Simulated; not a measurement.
# Cl10Pa2, r2SCAN: a self-consistent calculation at fixed positions

Program: an electronic-structure code (development build), plane waves with its own PAW datasets. The cell is disordered. It was generated, and needn't be a real material.

## Input

Lengths are in Å, energies in eV and positions fractional. Keys for the starting density, mixing and convergence are left out.

```yaml
crystal:
  lattice:
    - [7.40961, -1.827586, -0.336433]
    - [-0.330937, 7.302946, 0.739791]
    - [0.993553, -0.982535, 7.202626]
  atoms:
    - { symbol: Cl, position: [0.87167, 0.520684, 0.886829] }
    - { symbol: Cl, position: [0.741809, 0.187407, 0.119188] }
    - { symbol: Cl, position: [0.593553, 0.929309, 0.842668] }
    - { symbol: Cl, position: [0.019818, 0.501101, 0.225965] }
    - { symbol: Cl, position: [0.154919, 0.387234, 0.65747] }
    - { symbol: Cl, position: [0.264136, 0.267269, 0.030523] }
    - { symbol: Cl, position: [0.520336, 0.536249, 0.772669] }
    - { symbol: Cl, position: [0.413392, 0.150597, 0.668337] }
    - { symbol: Cl, position: [0.79513, 0.279108, 0.529035] }
    - { symbol: Cl, position: [0.971528, 0.912125, 0.045784] }
    - { symbol: Pa, position: [0.986093, 0.881804, 0.538023] }
    - { symbol: Pa, position: [0.478964, 0.730927, 0.301326] }
kpoints:
  mp_grid: { grid: [3, 3, 3], shift: [0.0, 0.5, 0.0] }
magnetization:
  spin_polarized: false
scf:
  occupations: { method: fermi_dirac }
  lower_state_search: "off"
hamiltonian:
  pseudopotentials: { kind: paw }
  xc: r2scan
basis:
  ecutwfc: 500
```

## Result

- Free energy: -38147.0593 eV per cell, -3178.9216 eV per atom (its zero depends on the PAW datasets)
- Energy extrapolated to zero smearing: -38146.6095 eV per cell
- Valence electrons: 96
- k-points at the start of the run: 14
- Spin: not polarised

Electrons near each atom are the smooth valence density's integral over a sphere (radii in Å: Cl 1.28, Pa 1.40). The spheres may overlap, only waves up to 11 Å⁻¹ are summed, and the values aren't ionic charges.

| Atom | Electrons |
|---|---|
| Cl 1 | 6.00 |
| Cl 2 | 6.01 |
| Cl 3 | 6.03 |
| Cl 4 | 6.03 |
| Cl 5 | 6.02 |
| Cl 6 | 6.03 |
| Cl 7 | 6.00 |
| Cl 8 | 6.02 |
| Cl 9 | 6.01 |
| Cl 10 | 6.04 |
| Pa 11 | 9.37 |
| Pa 12 | 9.40 |

Long-wave Fourier components of the smooth valence density, as its integral over the cell times exp(-iG·r), in electrons:

| h k l | d, Å | Re | Im |
|---|---|---|---|
| 0 0 1 | 7.284 | 1.10 | 6.65 |
| 1 0 0 | 7.273 | 4.48 | 6.25 |
| 0 1 0 | 7.041 | -1.81 | -2.31 |
| 1 -1 0 | 5.975 | 0.73 | 5.70 |
| 1 0 1 | 5.466 | -0.92 | -2.34 |
| 0 1 -1 | 5.078 | -8.39 | -2.46 |
| 0 1 1 | 5.046 | 5.57 | -3.39 |
| 1 0 -1 | 4.877 | -1.85 | 7.51 |
| 1 -1 1 | 4.860 | 10.1 | 8.26 |
| 1 1 0 | 4.466 | -4.40 | 2.70 |
| 1 -1 -1 | 4.411 | -6.39 | -7.30 |
| 1 1 1 | 3.924 | -10.9 | -6.26 |
| 1 1 -1 | 3.700 | -4.52 | 8.36 |
| 2 -1 0 | 3.685 | 0.95 | -24.4 |

This state isn't known to be the ground state.
